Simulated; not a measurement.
# K2Fe4S6, r2SCAN: a self-consistent calculation at fixed positions

Program: an electronic-structure code (development build), plane waves with its own PAW datasets. The cell is strained, with displaced atoms. It was generated, and needn't be a real material.

## Input

Lengths are in Å, energies in eV and positions fractional. Keys for the starting density, mixing and convergence are left out.

```yaml
crystal:
  lattice:
    - [4.521209, 5.394279, 0.006261]
    - [4.561602, -5.42745, -0.00659]
    - [0.000198, -0.006334, -5.465338]
  atoms:
    - { symbol: K, position: [0.675732, 0.330293, 0.757602] }
    - { symbol: K, position: [0.328902, 0.670632, 0.261498] }
    - { symbol: Fe, position: [0.849977, 0.857331, 0.004493] }
    - { symbol: Fe, position: [0.149935, 0.153728, 0.487866] }
    - { symbol: Fe, position: [0.151863, 0.157657, 0.987121] }
    - { symbol: Fe, position: [0.848961, 0.856258, 0.488007] }
    - { symbol: S, position: [0.112712, 0.873736, 0.766284] }
    - { symbol: S, position: [0.886372, 0.111025, 0.258817] }
    - { symbol: S, position: [0.603927, 0.838043, 0.75513] }
    - { symbol: S, position: [0.395365, 0.171141, 0.25249] }
    - { symbol: S, position: [0.827287, 0.603936, 0.262115] }
    - { symbol: S, position: [0.172567, 0.405552, 0.757772] }
kpoints:
  mp_grid: { grid: [3, 3, 4], shift: [0.5, 0.5, 0.0] }
magnetization:
  spin_polarized: false
scf:
  occupations: { method: fermi_dirac, width: 0.0142 }
  lower_state_search: "off"
hamiltonian:
  pseudopotentials: { kind: paw }
  xc: r2scan
basis:
  ecutwfc: 500
```

## Result

- Free energy: -26468.9668 eV per cell, -2205.7472 eV per atom (its zero depends on the PAW datasets)
- Energy extrapolated to zero smearing: -26468.9614 eV per cell
- Valence electrons: 118
- k-points at the start of the run: 19
- Spin: not polarised

Electrons near each atom are the smooth valence density's integral over a sphere (radii in Å: K 1.40, Fe 1.40, S 1.32). The spheres may overlap, only waves up to 11 Å⁻¹ are summed, and the values aren't ionic charges.

| Atom | Electrons |
|---|---|
| K 1 | 7.79 |
| K 2 | 7.80 |
| Fe 3 | 16.06 |
| Fe 4 | 15.97 |
| Fe 5 | 15.99 |
| Fe 6 | 16.09 |
| S 7 | 5.38 |
| S 8 | 5.57 |
| S 9 | 5.35 |
| S 10 | 5.38 |
| S 11 | 5.36 |
| S 12 | 5.36 |

Long-wave Fourier components of the smooth valence density, as the integral over the cell of the density times exp(-iG·r), in electrons:

| h k l | d, Å | Re | Im |
|---|---|---|---|
| 0 1 0 | 6.982 | 31.9 | -0.89 |
| 1 0 0 | 6.932 | 31.9 | 0.07 |
| 0 0 1 | 5.465 | 0.02 | -1.42 |
| 1 -1 0 | 5.411 | 52.4 | 2.29 |
| 1 1 0 | 4.541 | -10.7 | 1.30 |
| 0 1 1 | 4.307 | 4.91 | -1.68 |
| 0 1 -1 | 4.301 | -4.65 | 0.48 |
| 1 0 -1 | 4.295 | 2.89 | 0.49 |
| 1 0 1 | 4.289 | -2.75 | -0.80 |
| 1 -1 -1 | 3.850 | -2.69 | 1.78 |
| 1 -1 1 | 3.841 | 2.83 | -2.56 |
| 1 1 1 | 3.493 | 0.64 | 0.67 |
| 1 1 -1 | 3.493 | -1.11 | 0.08 |
| 0 2 0 | 3.491 | -21.6 | 1.31 |

This state isn't known to be the ground state. Spin polarisation was switched off, and a magnetic state may lie much lower.
